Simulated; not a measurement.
# KCl3Co, r2SCAN: a self-consistent calculation at fixed positions

Program: an electronic-structure code (development build), plane waves with its own PAW datasets. The cell is a slab in vacuum. It was generated, and needn't be a real material.

## Input

Lengths are in Å, energies in eV and positions fractional. Keys for the starting density, mixing and convergence are left out.

```yaml
crystal:
  lattice:
    - [4.587049, 0.0, 0.0]
    - [0.056035, -6.454598, 0.0]
    - [0.0, 0.0, 18.74134158]
  atoms:
    - { symbol: K, position: [0.998703, 0.130898, 0.45453857] }
    - { symbol: Cl, position: [0.005952, 0.615906, 0.45435494] }
    - { symbol: Cl, position: [0.509878, 0.398334, 0.54645723] }
    - { symbol: Cl, position: [0.490723, 0.883057, 0.54417926] }
    - { symbol: Co, position: [0.4884, 0.638971, 0.45354277] }
kpoints:
  mp_grid: { grid: [4, 3, 1], shift: [0.0, 0.5, 0.0] }
magnetization:
  spin_polarized: false
scf:
  occupations: { method: fermi_dirac }
  lower_state_search: "off"
hamiltonian:
  pseudopotentials: { kind: paw }
  xc: r2scan
efield:
  axis: 3
  dipole_correction: true
basis:
  ecutwfc: 500
```

## Result

- Free energy: -9928.0810 eV per cell, -1985.6162 eV per atom (its zero depends on the PAW datasets)
- Energy extrapolated to zero smearing: -9928.0217 eV per cell
- Valence electrons: 47
- k-points at the start of the run: 7
- Spin: not polarised

Electrons near each atom are the smooth valence density's integral over a sphere (radii in Å: K 1.40, Cl 1.28, Co 1.39). The spheres may overlap, only waves up to 11 Å⁻¹ are summed, and the values aren't ionic charges.

| Atom | Electrons |
|---|---|
| K 1 | 7.80 |
| Cl 2 | 6.28 |
| Cl 3 | 6.15 |
| Cl 4 | 6.16 |
| Co 5 | 16.42 |

Long-wave Fourier components of the smooth valence density, as its integral over the cell times exp(-iG·r), in electrons:

| h k l | d, Å | Re | Im |
|---|---|---|---|
| 0 0 1 | 18.741 | -44.4 | -5.21 |
| 0 0 2 | 9.371 | 37.2 | 9.73 |
| 0 1 0 | 6.455 | -9.92 | 11.0 |
| 0 0 3 | 6.247 | -26.9 | -13.0 |
| 0 1 1 | 6.103 | 12.3 | -7.88 |
| 0 1 -1 | 6.103 | 6.37 | -13.0 |
| 0 1 2 | 5.316 | -13.3 | 4.04 |
| 0 1 -2 | 5.316 | -2.25 | 13.6 |
| 0 0 4 | 4.685 | 15.4 | 14.9 |
| 1 0 0 | 4.587 | -13.0 | -1.19 |
| 0 1 3 | 4.489 | 12.9 | -0.10 |
| 0 1 -3 | 4.489 | -1.80 | -12.8 |
| 1 0 1 | 4.455 | 12.1 | -0.96 |
| 1 0 -1 | 4.455 | 12.8 | 3.22 |

This state isn't known to be the ground state.
